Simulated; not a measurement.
# Bi2O2Cd2, PBE with spin-orbit coupling: a self-consistent calculation at fixed positions

Program: an electronic-structure code (development build), plane waves with its own PAW datasets. The cell is a known structure type with other elements put in, at an estimated volume. It was generated, and needn't be a real material.

## Input

Lengths are in Å, energies in eV and positions fractional. Keys for the starting density, mixing and convergence are left out.

```yaml
crystal:
  lattice:
    - [3.715907, 0.0, 0.0]
    - [0.0, 3.715907, 0.0]
    - [0.0, 0.0, 8.469673]
  atoms:
    - { symbol: Bi, position: [0.0, 0.5, 0.132] }
    - { symbol: Bi, position: [0.5, 0.0, 0.868] }
    - { symbol: O, position: [0.0, 0.0, 0.0] }
    - { symbol: O, position: [0.5, 0.5, 0.0] }
    - { symbol: Cd, position: [0.0, 0.5, 0.667] }
    - { symbol: Cd, position: [0.5, 0.0, 0.333] }
kpoints:
  mp_grid: { grid: [5, 5, 2], shift: [0.5, 0.5, 0.0] }
magnetization:
  noncollinear: true
  spin_orbit: true
scf:
  occupations: { method: fermi_dirac, width: 0.1101 }
hamiltonian:
  pseudopotentials: { kind: paw_fr }
  xc: pbe
basis:
  ecutwfc: 420
```

## Result

- Free energy: -42520.4247 eV per cell, -7086.7375 eV per atom (its zero depends on the PAW datasets)
- Energy extrapolated to zero smearing: -42520.3618 eV per cell
- Valence electrons: 82
- k-points at the start of the run: 12
- Spin: spinor wavefunctions, with every site's spin moment under 0.01 μB

Electrons near each atom are the smooth valence density's integral over a sphere (radii in Å: Bi 1.40, O 0.95, Cd 1.40). The spheres may overlap, only waves up to 11 Å⁻¹ are summed, and the values aren't ionic charges.

| Atom | Electrons |
|---|---|
| Bi 1 | 13.08 |
| Bi 2 | 13.08 |
| O 3 | 5.81 |
| O 4 | 5.81 |
| Cd 5 | 18.70 |
| Cd 6 | 18.70 |

Long-wave Fourier components of the smooth valence density, as its integral over the cell times exp(-iG·r), in electrons:

| h k l | d, Å | Re | Im |
|---|---|---|---|
| 0 0 1 | 8.470 | 11.1 | 0.00 |
| 0 0 2 | 4.235 | -7.91 | 0.00 |
| 0 1 1 | 3.403 | 0.00 | -12.1 |
| 0 1 -1 | 3.403 | 0.00 | 12.1 |
| 1 0 1 | 3.403 | 0.00 | 12.1 |
| 1 0 -1 | 3.403 | 0.00 | -12.1 |
| 0 0 3 | 2.823 | 22.5 | 0.00 |
| 0 1 2 | 2.793 | 0.00 | 36.6 |
| 0 1 -2 | 2.793 | 0.00 | -36.6 |
| 1 0 2 | 2.793 | 0.00 | -36.6 |
| 1 0 -2 | 2.793 | 0.00 | 36.6 |
| 1 1 0 | 2.627 | -29.7 | 0.00 |
| 1 -1 0 | 2.627 | -29.7 | 0.00 |
| 1 1 1 | 2.510 | 10.9 | 0.00 |

This state isn't known to be the ground state.
